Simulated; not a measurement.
# KSmS2, PBE: a self-consistent calculation at fixed positions

Program: an electronic-structure code (development build), plane waves with its own PAW datasets. The cell matches entry 2020010 of the Crystallography Open Database, at 1.038 times its volume per atom.

## Input

Lengths are in Å, energies in eV and positions fractional. Keys for the starting density, mixing and convergence are left out.

```yaml
crystal:
  lattice:
    - [2.084771, 3.610926, 0.0]
    - [-2.084771, 3.610926, 0.0]
    - [0.0, -2.407284, 7.388395]
  atoms:
    - { symbol: K, position: [0.0, 0.0, 0.0] }
    - { symbol: Sm, position: [0.5, 0.5, 0.5] }
    - { symbol: S, position: [0.2352, 0.2352, 0.7056] }
    - { symbol: S, position: [0.7648, 0.7648, 0.2944] }
kpoints:
  mp_grid: { grid: [5, 5, 3], shift: [0.0, 0.0, 0.5] }
magnetization:
  spin_polarized: false
scf:
  occupations: { method: fermi_dirac }
  lower_state_search: "off"
hamiltonian:
  pseudopotentials: { kind: paw }
  xc: pbe
basis:
  ecutwfc: 420
```

## Result

- Free energy: -11589.1736 eV per cell, -2897.2934 eV per atom (its zero depends on the PAW datasets)
- Energy extrapolated to zero smearing: -11588.7773 eV per cell
- Valence electrons: 37
- k-points at the start of the run: 24
- Spin: not polarised

Electrons near each atom are the smooth valence density's integral over a sphere (radii in Å: K 1.40, Sm 1.40, S 1.32). The spheres may overlap, only waves up to 11 Å⁻¹ are summed, and the values aren't ionic charges.

| Atom | Electrons |
|---|---|
| K 1 | 7.84 |
| Sm 2 | 13.61 |
| S 3 | 5.33 |
| S 4 | 5.33 |

Long-wave Fourier components of the smooth valence density, as its integral over the cell times exp(-iG·r), in electrons:

| h k l | d, Å | Re | Im |
|---|---|---|---|
| 0 0 1 | 7.388 | -9.11 | 0.00 |
| 0 0 2 | 3.694 | 10.1 | 0.00 |
| 0 1 0 | 3.564 | -3.51 | 0.00 |
| 1 0 0 | 3.564 | -3.51 | 0.00 |
| 1 1 -1 | 3.564 | -3.51 | 0.00 |
| 0 1 -1 | 3.433 | 8.86 | 0.00 |
| 1 0 -1 | 3.433 | 8.86 | 0.00 |
| 1 1 0 | 3.433 | 8.86 | 0.00 |
| 0 1 1 | 3.025 | 18.9 | 0.00 |
| 1 0 1 | 3.025 | 18.9 | 0.00 |
| 1 1 -2 | 3.025 | 18.9 | 0.00 |
| 0 1 -2 | 2.800 | -1.23 | 0.00 |
| 1 0 -2 | 2.800 | -1.23 | 0.00 |
| 1 1 1 | 2.800 | -1.23 | 0.00 |

This state isn't known to be the ground state.
